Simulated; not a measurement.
# BaAg2W2, PBE with spin-orbit coupling: a self-consistent calculation at fixed positions

Program: an electronic-structure code (development build), plane waves with its own PAW datasets. The cell is a known structure type with other elements put in, at an estimated volume. It was generated, and needn't be a real material.

## Input

Lengths are in Å, energies in eV and positions fractional. Keys for the starting density, mixing and convergence are left out.

```yaml
crystal:
  lattice:
    - [4.261243, 0.0, 0.0]
    - [-2.130622, 3.690347, 0.0]
    - [0.0, 0.0, 6.989371]
  atoms:
    - { symbol: Ba, position: [0.0, 0.0, 0.0] }
    - { symbol: Ag, position: [0.3333, 0.6667, 0.6225] }
    - { symbol: Ag, position: [0.6667, 0.3333, 0.3775] }
    - { symbol: W, position: [0.3333, 0.6667, 0.2529] }
    - { symbol: W, position: [0.6667, 0.3333, 0.7471] }
kpoints:
  mp_grid: { grid: [5, 5, 3], shift: [0.0, 0.0, 0.5] }
magnetization:
  noncollinear: true
  spin_orbit: true
scf:
  occupations: { method: fermi_dirac }
hamiltonian:
  pseudopotentials: { kind: paw_fr }
  xc: pbe
basis:
  ecutwfc: 420
```

## Result

- Free energy: -41948.6372 eV per cell, -8389.7274 eV per atom (its zero depends on the PAW datasets)
- Energy extrapolated to zero smearing: -41948.4988 eV per cell
- Valence electrons: 76
- k-points at the start of the run: 24
- Spin: spinor wavefunctions, with every site's spin moment under 0.01 μB

Electrons near each atom are the smooth valence density's integral over a sphere (radii in Å: Ba 1.40, Ag 1.40, W 1.40). The spheres may overlap, only waves up to 11 Å⁻¹ are summed, and the values aren't ionic charges.

| Atom | Electrons |
|---|---|
| Ba 1 | 7.66 |
| Ag 2 | 18.39 |
| Ag 3 | 18.39 |
| W 4 | 12.37 |
| W 5 | 12.37 |

Long-wave Fourier components of the smooth valence density, as its integral over the cell times exp(-iG·r), in electrons:

| h k l | d, Å | Re | Im |
|---|---|---|---|
| 0 0 1 | 6.989 | -17.5 | 0.00 |
| 0 1 0 | 3.690 | -18.4 | 0.00 |
| 1 0 0 | 3.690 | -18.4 | 0.00 |
| 1 -1 0 | 3.690 | -18.5 | 0.00 |
| 0 0 2 | 3.495 | -11.7 | 0.00 |
| 0 1 1 | 3.263 | 11.3 | 0.00 |
| 0 1 -1 | 3.263 | 15.8 | 0.00 |
| 1 0 1 | 3.263 | 15.8 | 0.00 |
| 1 0 -1 | 3.263 | 11.3 | 0.00 |
| 1 -1 1 | 3.263 | 11.4 | 0.00 |
| 1 -1 -1 | 3.263 | 15.9 | 0.00 |
| 0 1 2 | 2.538 | 26.3 | 0.00 |
| 0 1 -2 | 2.538 | -10.5 | 0.00 |
| 1 0 2 | 2.538 | -10.5 | 0.00 |

This state isn't known to be the ground state.
